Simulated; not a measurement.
# U2O2, r2SCAN +U: a self-consistent calculation at fixed positions

Program: an electronic-structure code (development build), plane waves with its own PAW datasets. The cell is a known structure type with other elements put in, at an estimated volume. It was generated, and needn't be a real material.

## Input

Lengths are in Å, energies in eV and positions fractional. Keys for the starting density, mixing and convergence are left out.

```yaml
crystal:
  lattice:
    - [2.63856, 2.637573, 0.0]
    - [2.63856, -2.637573, 0.0]
    - [0.0, 0.0, -4.696198]
  atoms:
    - { symbol: U, position: [0.25, 0.75, 0.236], spin: 2.0 }
    - { symbol: U, position: [0.75, 0.25, 0.764], spin: 2.0 }
    - { symbol: O, position: [0.25, 0.25, 0.0] }
    - { symbol: O, position: [0.75, 0.75, 0.0] }
kpoints:
  mp_grid: { grid: [5, 5, 4], shift: [0.0, 0.0, 0.5] }
magnetization:
  spin_polarized: true
scf:
  occupations: { method: fermi_dirac }
hamiltonian:
  pseudopotentials: { kind: paw }
  xc: r2scan
  hubbard:
    projectors: atomic
    sites: [{ species: U, l: f, u: 6.58, j: 0.61 }]
basis:
  ecutwfc: 500
```

## Result

- Free energy: -29334.2374 eV per cell, -7333.5593 eV per atom (its zero depends on the PAW datasets)
- Energy extrapolated to zero smearing: -29334.2157 eV per cell
- Valence electrons: 40
- k-points at the start of the run: 50 (the crystal's symmetry wasn't imposed)
- Spin: collinear
- Total spin moment of the cell: about 7.7 μB

Electrons near each atom are the smooth valence density's integral over a sphere (radii in Å: U 1.40, O 0.95). The spheres may overlap, only waves up to 11 Å⁻¹ are summed, and the values aren't ionic charges. The spin moments are the program's own, from other spheres that don't overlap.

| Atom | Electrons | Spin moment, μB |
|---|---|---|
| U 1 | 11.40 | 2.32 |
| U 2 | 11.40 | 2.32 |
| O 3 | 6.02 | 0.03 |
| O 4 | 6.02 | 0.03 |

Long-wave Fourier components of the smooth valence density, as the integral over the cell of the density times exp(-iG·r), in electrons:

| h k l | d, Å | Re | Im |
|---|---|---|---|
| 0 0 1 | 4.696 | 12.3 | 0.00 |
| 0 1 1 | 2.921 | 10.8 | 0.04 |
| 0 1 -1 | 2.921 | -10.8 | -0.04 |
| 1 0 1 | 2.921 | -10.8 | -0.04 |
| 1 0 -1 | 2.921 | 10.8 | 0.04 |
| 1 1 0 | 2.639 | 0.74 | 0.08 |
| 1 -1 0 | 2.638 | -0.73 | 0.00 |
| 0 0 2 | 2.348 | 0.70 | 0.00 |
| 1 1 1 | 2.300 | -6.76 | -0.02 |
| 1 1 -1 | 2.300 | -6.76 | -0.02 |
| 1 -1 1 | 2.300 | 6.77 | 0.00 |
| 1 -1 -1 | 2.300 | 6.77 | 0.00 |
| 0 1 2 | 1.987 | 0.70 | 0.00 |
| 0 1 -2 | 1.987 | -0.70 | 0.00 |

This state isn't known to be the ground state. An open f shell has many self-consistent states, and a run often ends in a higher one.
